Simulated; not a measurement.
# K2H2, PBE: a self-consistent calculation at fixed positions

Program: an electronic-structure code (development build), plane waves with its own PAW datasets. The cell is disordered. It was generated, and needn't be a real material.

## Input

Lengths are in Å, energies in eV and positions fractional. Keys for the starting density, mixing and convergence are left out.

```yaml
crystal:
  lattice:
    - [4.354962, 0.079936, -0.069928]
    - [0.164702, 4.797399, -0.47936]
    - [0.089412, 0.844164, 4.890855]
  atoms:
    - { symbol: K, position: [0.293192, 0.937375, 0.563277] }
    - { symbol: K, position: [0.832175, 0.395745, 0.999236] }
    - { symbol: H, position: [0.890709, 0.878809, 0.188505] }
    - { symbol: H, position: [0.807629, 0.68567, 0.424315] }
kpoints:
  mp_grid: { grid: [4, 4, 4], shift: [0.5, 0.0, 0.0] }
magnetization:
  spin_polarized: false
scf:
  occupations: { method: fermi_dirac, width: 0.0906 }
  lower_state_search: "off"
hamiltonian:
  pseudopotentials: { kind: paw }
  xc: pbe
basis:
  ecutwfc: 420
```

## Result

- Free energy: -3106.2318 eV per cell, -776.5580 eV per atom (its zero depends on the PAW datasets)
- Energy extrapolated to zero smearing: -3106.2234 eV per cell
- Valence electrons: 20
- k-points at the start of the run: 32
- Spin: not polarised

Electrons near each atom are the smooth valence density's integral over a sphere (radii in Å: K 1.40, H 0.66). The spheres may overlap, only waves up to 11 Å⁻¹ are summed, and the values aren't ionic charges.

| Atom | Electrons |
|---|---|
| K 1 | 7.84 |
| K 2 | 7.85 |
| H 3 | 0.58 |
| H 4 | 0.57 |

Long-wave Fourier components of the smooth valence density, as its integral over the cell times exp(-iG·r), in electrons:

| h k l | d, Å | Re | Im |
|---|---|---|---|
| 0 0 1 | 4.951 | 0.01 | 1.37 |
| 0 1 0 | 4.805 | 1.24 | 0.11 |
| 1 0 0 | 4.350 | 2.66 | 1.04 |
| 0 1 1 | 3.579 | -8.79 | -4.47 |
| 0 1 -1 | 3.331 | -8.33 | -7.22 |
| 1 1 0 | 3.314 | 0.78 | -10.2 |
| 1 0 1 | 3.270 | 6.87 | 7.79 |
| 1 0 -1 | 3.265 | 1.34 | 10.3 |
| 1 -1 0 | 3.142 | -6.72 | -6.88 |
| 1 1 1 | 2.821 | 3.32 | 0.39 |
| 1 -1 -1 | 2.709 | -2.96 | 3.89 |
| 1 1 -1 | 2.692 | -1.55 | -0.34 |
| 1 -1 1 | 2.599 | -0.54 | 0.04 |
| 0 0 2 | 2.476 | 7.04 | -2.93 |

This state isn't known to be the ground state.
